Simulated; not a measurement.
# H9I3Mg3, a composed functional: a self-consistent calculation at fixed positions

Program: an electronic-structure code (development build), plane waves with its own PAW datasets. The cell is a known structure type with other elements put in, then strained and with its atoms displaced. It was generated, and needn't be a real material.

## Input

Lengths are in Å, energies in eV and positions fractional. Keys for the starting density, mixing and convergence are left out.

```yaml
crystal:
  lattice:
    - [2.962798, 5.113763, 0.009125]
    - [-3.096431, 5.190915, 0.010482]
    - [-3.053505, 1.769522, 7.278654]
  atoms:
    - { symbol: H, position: [0.704671, 0.018489, 0.684792] }
    - { symbol: H, position: [0.291544, 0.026618, 0.675041] }
    - { symbol: H, position: [0.673093, 0.626211, 0.659798] }
    - { symbol: H, position: [0.728483, 0.985464, 0.320518] }
    - { symbol: H, position: [0.29917, 0.995957, 0.315404] }
    - { symbol: H, position: [0.298118, 0.408887, 0.307962] }
    - { symbol: H, position: [0.512728, 0.499659, 0.006926] }
    - { symbol: H, position: [0.022595, 0.467698, 0.999235] }
    - { symbol: H, position: [0.486901, 0.007747, 0.999406] }
    - { symbol: I, position: [0.987011, 0.986455, 0.009171] }
    - { symbol: I, position: [0.207781, 0.579714, 0.645368] }
    - { symbol: I, position: [0.768991, 0.438413, 0.365501] }
    - { symbol: Mg, position: [0.491199, 0.001715, 0.513371] }
    - { symbol: Mg, position: [0.39451, 0.250698, 0.128851] }
    - { symbol: Mg, position: [0.617986, 0.735011, 0.883927] }
kpoints:
  mp_grid: { grid: [4, 4, 3], shift: [0.0, 0.0, 0.0] }
magnetization:
  spin_polarized: false
scf:
  occupations: { method: fermi_dirac }
  lower_state_search: "off"
hamiltonian:
  pseudopotentials: { kind: paw }
  xc: { exchange: { rpbe: 0.74, pbe: 0.26 }, correlation: pbe }
basis:
  ecutwfc: 420
```

## Result

- Free energy: -28471.7397 eV per cell, -1898.1160 eV per atom (its zero depends on the PAW datasets)
- Energy extrapolated to zero smearing: -28471.6005 eV per cell
- Valence electrons: 90
- k-points at the start of the run: 26
- Spin: not polarised

Electrons near each atom are the smooth valence density's integral over a sphere (radii in Å: H 0.66, I 1.40, Mg 1.40). The spheres may overlap, only waves up to 11 Å⁻¹ are summed, and the values aren't ionic charges.

| Atom | Electrons |
|---|---|
| H 1 | 0.57 |
| H 2 | 0.62 |
| H 3 | 0.60 |
| H 4 | 0.57 |
| H 5 | 0.58 |
| H 6 | 0.57 |
| H 7 | 0.68 |
| H 8 | 0.61 |
| H 9 | 0.61 |
| I 10 | 14.86 |
| I 11 | 14.89 |
| I 12 | 14.89 |
| Mg 13 | 9.19 |
| Mg 14 | 9.02 |
| Mg 15 | 8.95 |

Long-wave Fourier components of the smooth valence density, as its integral over the cell times exp(-iG·r), in electrons:

| h k l | d, Å | Re | Im |
|---|---|---|---|
| 0 0 1 | 7.275 | 0.18 | -0.09 |
| 0 1 1 | 5.136 | -2.78 | 0.36 |
| 1 0 0 | 5.027 | -4.90 | 1.35 |
| 1 1 0 | 5.009 | -0.70 | 1.85 |
| 0 1 0 | 4.750 | -2.10 | 2.17 |
| 1 0 -1 | 4.665 | -2.35 | 0.40 |
| 1 1 1 | 4.665 | 0.53 | 1.38 |
| 0 1 2 | 3.799 | 16.5 | -2.90 |
| 1 0 1 | 3.753 | 17.8 | 1.50 |
| 1 1 -1 | 3.739 | 16.4 | 3.73 |
| 0 0 2 | 3.637 | 14.5 | -2.70 |
| 0 1 -1 | 3.361 | 32.1 | 0.88 |
| 1 1 2 | 3.336 | 33.6 | -0.76 |
| 1 0 -2 | 3.331 | 31.8 | 3.52 |

This state isn't known to be the ground state.
